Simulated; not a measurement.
# Re2Ti2, a composed functional: a self-consistent calculation at fixed positions

Program: an electronic-structure code (development build), plane waves with its own PAW datasets. The cell is strained, with displaced atoms. It was generated, and needn't be a real material.

## Input

Lengths are in Å, energies in eV and positions fractional. Keys for the starting density, mixing and convergence are left out.

```yaml
crystal:
  lattice:
    - [6.278866, -0.00128, 0.006778]
    - [-0.00064, 3.142986, -0.005947]
    - [0.003389, -0.005947, 3.109562]
  atoms:
    - { symbol: Re, position: [0.01865, 0.086242, 0.003946] }
    - { symbol: Re, position: [0.472183, 0.000615, 0.100397] }
    - { symbol: Ti, position: [0.224521, 0.55685, 0.556521] }
    - { symbol: Ti, position: [0.714619, 0.514671, 0.588969] }
kpoints:
  mp_grid: { grid: [2, 4, 4], shift: [0, 0, 0] }
magnetization:
  spin_polarized: false
scf:
  occupations: { method: fermi_dirac, width: 0.1015 }
hamiltonian:
  pseudopotentials: { kind: paw }
  xc:
    exchange: pbe
    correlation: pbe
    exx: { coeff: 0.393, omega: 0.153 }
basis:
  ecutwfc: 420
```

## Result

The hybrid ran on the mesh above. Its free energy and density were then corrected to a 3×6×6 mesh, by adding the change that a PBE run showed between the two meshes.

- Free energy: -26737.7769 eV per cell, -6684.4442 eV per atom (its zero depends on the PAW datasets)
- Valence electrons: 54
- k-points at the start of the run: 20
- Spin: not polarised

Electrons near each atom are the smooth valence density's integral over a sphere (radii in Å: Re 1.40, Ti 1.40). The spheres may overlap, only waves up to 11 Å⁻¹ are summed, and the values aren't ionic charges.

| Atom | Electrons |
|---|---|
| Re 1 | 13.83 |
| Re 2 | 13.83 |
| Ti 3 | 11.57 |
| Ti 4 | 11.03 |

Long-wave Fourier components of the smooth valence density, as its integral over the cell times exp(-iG·r), in electrons:

| h k l | d, Å | Re | Im |
|---|---|---|---|
| 1 0 0 | 6.279 | -0.52 | -3.93 |
| 0 1 0 | 3.143 | 1.53 | -1.17 |
| 2 0 0 | 3.139 | 2.64 | -4.71 |
| 0 0 1 | 3.110 | 2.14 | 1.31 |
| 1 -1 0 | 2.811 | -1.86 | 1.32 |
| 1 1 0 | 2.810 | 0.73 | -6.03 |
| 1 0 1 | 2.789 | -0.20 | 2.60 |
| 1 0 -1 | 2.784 | 3.69 | -5.03 |
| 2 -1 0 | 2.222 | 19.0 | 9.62 |
| 2 1 0 | 2.221 | 19.3 | -0.29 |
| 0 1 -1 | 2.215 | 19.1 | 2.88 |
| 2 0 1 | 2.212 | 21.0 | -3.67 |
| 2 0 -1 | 2.207 | 15.1 | 11.1 |
| 0 1 1 | 2.206 | 17.0 | -12.7 |

This state isn't known to be the ground state.
